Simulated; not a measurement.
# OSi2Ag2, PBE with spin-orbit coupling: a self-consistent calculation at fixed positions

Program: an electronic-structure code (development build), plane waves with its own PAW datasets. The cell is a known structure type with other elements put in, at an estimated volume. It was generated, and needn't be a real material.

## Input

Lengths are in Å, energies in eV and positions fractional. Keys for the starting density, mixing and convergence are left out.

```yaml
crystal:
  lattice:
    - [0.0, 4.02366, 0.0]
    - [4.02366, 0.0, 0.0]
    - [2.01183, 2.01183, -4.764246]
  atoms:
    - { symbol: O, position: [0.0, 0.0, 0.0] }
    - { symbol: Si, position: [0.39, 0.39, 0.22] }
    - { symbol: Si, position: [0.61, 0.61, 0.78] }
    - { symbol: Ag, position: [0.75, 0.25, 0.5] }
    - { symbol: Ag, position: [0.25, 0.75, 0.5] }
kpoints:
  mp_grid: { grid: [5, 5, 4], shift: [0.5, 0.5, 0.0] }
magnetization:
  noncollinear: true
  spin_orbit: true
scf:
  occupations: { method: fermi_dirac }
hamiltonian:
  pseudopotentials: { kind: paw_fr }
  xc: pbe
basis:
  ecutwfc: 420
```

## Result

- Free energy: -17018.5422 eV per cell, -3403.7084 eV per atom (its zero depends on the PAW datasets)
- Energy extrapolated to zero smearing: -17018.4930 eV per cell
- Valence electrons: 52
- k-points at the start of the run: 33
- Spin: spinor wavefunctions, with every site's spin moment under 0.01 μB

Electrons near each atom are the smooth valence density's integral over a sphere (radii in Å: O 0.95, Si 1.40, Ag 1.40). The spheres may overlap, only waves up to 11 Å⁻¹ are summed, and the values aren't ionic charges.

| Atom | Electrons |
|---|---|
| O 1 | 5.29 |
| Si 2 | 3.74 |
| Si 3 | 3.74 |
| Ag 4 | 18.43 |
| Ag 5 | 18.43 |

Long-wave Fourier components of the smooth valence density, as its integral over the cell times exp(-iG·r), in electrons:

| h k l | d, Å | Re | Im |
|---|---|---|---|
| 0 0 1 | 4.764 | -25.4 | 0.00 |
| 0 1 0 | 3.707 | 2.41 | 0.00 |
| 0 1 1 | 3.707 | 2.41 | 0.00 |
| 1 0 0 | 3.707 | 2.41 | 0.00 |
| 1 0 1 | 3.707 | 2.41 | 0.00 |
| 1 1 1 | 2.845 | -18.0 | 0.00 |
| 1 -1 0 | 2.845 | -18.0 | 0.00 |
| 0 1 2 | 2.493 | 4.25 | 0.00 |
| 0 1 -1 | 2.493 | 4.25 | 0.00 |
| 1 0 2 | 2.493 | 4.25 | 0.00 |
| 1 0 -1 | 2.493 | 4.25 | 0.00 |
| 1 1 0 | 2.443 | 25.0 | 0.00 |
| 1 1 2 | 2.443 | 25.0 | 0.00 |
| 1 -1 1 | 2.443 | 25.0 | 0.00 |

This state isn't known to be the ground state.
